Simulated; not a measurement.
# P3KSe7, a composed functional: a self-consistent calculation at fixed positions

Program: an electronic-structure code (development build), plane waves with its own PAW datasets. The cell is a known structure type with other elements put in, then strained and with its atoms displaced. It was generated, and needn't be a real material.

## Input

Lengths are in Å, energies in eV and positions fractional. Keys for the starting density, mixing and convergence are left out.

```yaml
crystal:
  lattice:
    - [4.482279, 4.932361, 0.024257]
    - [4.539442, -4.983142, 0.053387]
    - [0.87064, 0.013756, -6.572589]
  atoms:
    - { symbol: P, position: [0.504653, 0.501861, 0.999378] }
    - { symbol: K, position: [0.094557, 0.88951, 0.48924] }
    - { symbol: P, position: [0.030266, 0.335946, 0.920665] }
    - { symbol: P, position: [0.636423, 0.954181, 0.074827] }
    - { symbol: Se, position: [0.820551, 0.484915, 0.777255] }
    - { symbol: Se, position: [0.52883, 0.195681, 0.21601] }
    - { symbol: Se, position: [0.52847, 0.856262, 0.838577] }
    - { symbol: Se, position: [0.144957, 0.494651, 0.185674] }
    - { symbol: Se, position: [0.326958, 0.365683, 0.721606] }
    - { symbol: Se, position: [0.634057, 0.68686, 0.278172] }
    - { symbol: Se, position: [0.980767, 0.024243, 0.007876] }
kpoints:
  mp_grid: { grid: [3, 3, 3], shift: [0.5, 0.5, 0.5] }
magnetization:
  spin_polarized: false
scf:
  occupations: { method: fermi_dirac }
  lower_state_search: "off"
hamiltonian:
  pseudopotentials: { kind: paw }
  xc: { exchange: b88, correlation: lda }
basis:
  ecutwfc: 420
```

## Result

- Free energy: -42515.1037 eV per cell, -3865.0094 eV per atom (its zero depends on the PAW datasets)
- Energy extrapolated to zero smearing: -42515.1033 eV per cell
- Valence electrons: 136
- k-points at the start of the run: 14
- Spin: not polarised

Electrons near each atom are the smooth valence density's integral over a sphere (radii in Å: P 1.39, K 1.40, Se 1.40). The spheres may overlap, only waves up to 11 Å⁻¹ are summed, and the values aren't ionic charges.

| Atom | Electrons |
|---|---|
| P 1 | 4.55 |
| K 2 | 7.81 |
| P 3 | 5.34 |
| P 4 | 5.81 |
| Se 5 | 15.32 |
| Se 6 | 15.28 |
| Se 7 | 15.50 |
| Se 8 | 15.08 |
| Se 9 | 15.10 |
| Se 10 | 15.22 |
| Se 11 | 15.30 |

Long-wave Fourier components of the smooth valence density, as its integral over the cell times exp(-iG·r), in electrons:

| h k l | d, Å | Re | Im |
|---|---|---|---|
| 0 1 0 | 6.685 | -12.6 | -1.17 |
| 1 0 0 | 6.606 | -11.9 | 4.63 |
| 0 0 1 | 6.580 | 31.8 | -2.09 |
| 1 -1 0 | 4.957 | 13.7 | 10.5 |
| 0 1 1 | 4.910 | 10.1 | -10.9 |
| 1 0 1 | 4.899 | 3.95 | 11.0 |
| 0 1 -1 | 4.496 | 3.08 | -0.66 |
| 1 1 0 | 4.477 | -17.4 | 2.02 |
| 1 0 -1 | 4.456 | 1.30 | 3.17 |
| 1 -1 1 | 3.970 | -0.72 | 19.2 |
| 1 -1 -1 | 3.949 | -2.11 | 16.7 |
| 1 1 1 | 3.933 | 16.6 | -4.37 |
| 1 1 -1 | 3.506 | -19.0 | 1.12 |
| 0 2 0 | 3.342 | 16.6 | 14.9 |

This state isn't known to be the ground state.
